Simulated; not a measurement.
# Br2INLi6, r2SCAN: a self-consistent calculation at fixed positions

Program: an electronic-structure code (development build), plane waves with its own PAW datasets. The cell is a crystal's, with a point defect. It was generated, and needn't be a real material.

## Input

Lengths are in Å, energies in eV and positions fractional. Keys for the starting density, mixing and convergence are left out.

```yaml
crystal:
  lattice:
    - [0.122856, 4.543604, 4.520315]
    - [4.659844, 0.076347, 4.566823]
    - [4.645932, 4.5762, 0.090259]
  atoms:
    - { symbol: Br, position: [0.97597, 0.024655, 0.966646] }
    - { symbol: I, position: [0.762417, 0.744042, 0.741231] }
    - { symbol: Br, position: [0.233102, 0.234394, 0.260028] }
    - { symbol: "N", position: [0.491651, 0.525543, 0.485142] }
    - { symbol: Li, position: [0.679697, 0.303683, 0.69246] }
    - { symbol: Li, position: [0.655918, 0.332779, 0.332909] }
    - { symbol: Li, position: [0.314687, 0.689493, 0.286924] }
    - { symbol: Li, position: [0.303538, 0.678267, 0.699861] }
    - { symbol: Li, position: [0.679534, 0.683353, 0.308455] }
    - { symbol: Li, position: [0.356667, 0.310453, 0.671704] }
kpoints:
  mp_grid: { grid: [4, 4, 4], shift: [0.5, 0.0, 0.0] }
magnetization:
  spin_polarized: false
scf:
  occupations: { method: fermi_dirac }
  lower_state_search: "off"
hamiltonian:
  pseudopotentials: { kind: paw }
  xc: r2scan
basis:
  ecutwfc: 500
```

## Result

- Free energy: -14737.6156 eV per cell, -1473.7616 eV per atom (its zero depends on the PAW datasets)
- Energy extrapolated to zero smearing: -14737.6156 eV per cell
- Valence electrons: 54
- k-points at the start of the run: 32
- Spin: not polarised

Electrons near each atom are the smooth valence density's integral over a sphere (radii in Å: Br 1.40, I 1.40, N 1.02, Li 1.40). The spheres may overlap, only waves up to 11 Å⁻¹ are summed, and the values aren't ionic charges.

| Atom | Electrons |
|---|---|
| Br 1 | 6.13 |
| I 2 | 15.14 |
| Br 3 | 6.07 |
| N 4 | 5.29 |
| Li 5 | 3.32 |
| Li 6 | 3.94 |
| Li 7 | 3.41 |
| Li 8 | 3.48 |
| Li 9 | 4.01 |
| Li 10 | 3.93 |

Long-wave Fourier components of the smooth valence density, as its integral over the cell times exp(-iG·r), in electrons:

| h k l | d, Å | Re | Im |
|---|---|---|---|
| 1 1 1 | 5.349 | -6.32 | -7.69 |
| 0 1 0 | 5.231 | -5.28 | 8.74 |
| 0 0 1 | 5.210 | -6.06 | 9.36 |
| 1 0 0 | 5.161 | -4.48 | 9.25 |
| 0 1 1 | 4.589 | -2.34 | -0.33 |
| 1 0 1 | 4.521 | -3.30 | 2.13 |
| 1 1 0 | 4.497 | -2.08 | -0.17 |
| 1 2 1 | 3.261 | 20.8 | 1.45 |
| 1 1 2 | 3.259 | 19.8 | 2.62 |
| 2 1 1 | 3.203 | 20.4 | 1.80 |
| 1 -1 0 | 3.183 | 19.8 | -0.20 |
| 0 1 -1 | 3.174 | 19.0 | -1.34 |
| 1 0 -1 | 3.165 | 20.3 | -1.58 |
| 1 2 2 | 2.802 | -1.04 | 7.09 |

This state isn't known to be the ground state.
